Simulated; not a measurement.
# Hf2Mg4, a composed functional: a self-consistent calculation at fixed positions

Program: an electronic-structure code (development build), plane waves with its own PAW datasets. The cell is a known structure type with other elements put in, at an estimated volume. It was generated, and needn't be a real material.

## Input

Lengths are in Å, energies in eV and positions fractional. Keys for the starting density, mixing and convergence are left out.

```yaml
crystal:
  lattice:
    - [0.0, 3.936137, 3.936137]
    - [3.936137, 0.0, 3.936137]
    - [3.936137, 3.936137, 0.0]
  atoms:
    - { symbol: Hf, position: [0.0, 0.0, 0.0] }
    - { symbol: Hf, position: [0.25, 0.25, 0.25] }
    - { symbol: Mg, position: [0.625, 0.625, 0.625] }
    - { symbol: Mg, position: [0.125, 0.625, 0.625] }
    - { symbol: Mg, position: [0.625, 0.625, 0.125] }
    - { symbol: Mg, position: [0.625, 0.125, 0.625] }
kpoints:
  mp_grid: { grid: [2, 2, 2], shift: [0, 0, 0] }
magnetization:
  spin_polarized: false
scf:
  occupations: { method: fermi_dirac, width: 0.1 }
hamiltonian:
  pseudopotentials: { kind: paw }
  xc:
    exchange: pbe
    correlation: pbe
    exx: { coeff: 0.238, omega: 0.199 }
basis:
  ecutwfc: 420
```

## Result

The hybrid ran on the mesh above. Its free energy and density were then corrected to a 4×4×4 mesh, by adding the change that a PBE run showed between the two meshes.

- Free energy: -39137.9334 eV per cell, -6522.9889 eV per atom (its zero depends on the PAW datasets)
- Valence electrons: 92
- k-points at the start of the run: 3
- Spin: not polarised

Electrons near each atom are the smooth valence density's integral over a sphere (radii in Å: Hf 1.40, Mg 1.40). The spheres may overlap, only waves up to 11 Å⁻¹ are summed, and the values aren't ionic charges.

| Atom | Electrons |
|---|---|
| Hf 1 | 23.68 |
| Hf 2 | 23.68 |
| Mg 3 | 9.19 |
| Mg 4 | 9.19 |
| Mg 5 | 9.19 |
| Mg 6 | 9.19 |

Long-wave Fourier components of the smooth valence density, as its integral over the cell times exp(-iG·r), in electrons:

| h k l | d, Å | Re | Im |
|---|---|---|---|
| 0 1 0 | 4.545 | 9.50 | -9.50 |
| 1 0 0 | 4.545 | 9.50 | -9.50 |
| 1 1 1 | 4.545 | 9.50 | 9.50 |
| 0 0 1 | 4.545 | 9.50 | -9.50 |
| 1 -1 0 | 2.783 | 32.6 | 0.00 |
| 0 1 -1 | 2.783 | 32.6 | 0.00 |
| 1 0 -1 | 2.783 | 32.6 | 0.00 |
| 1 2 1 | 2.783 | 32.6 | 0.00 |
| 2 1 1 | 2.783 | 32.6 | 0.00 |
| 1 1 2 | 2.783 | 32.6 | 0.00 |
| 1 2 0 | 2.374 | 23.4 | 23.4 |
| 1 -1 1 | 2.374 | 23.4 | -23.4 |
| 1 -1 -1 | 2.374 | 23.4 | 23.4 |
| 2 1 0 | 2.374 | 23.4 | 23.4 |

This state isn't known to be the ground state.
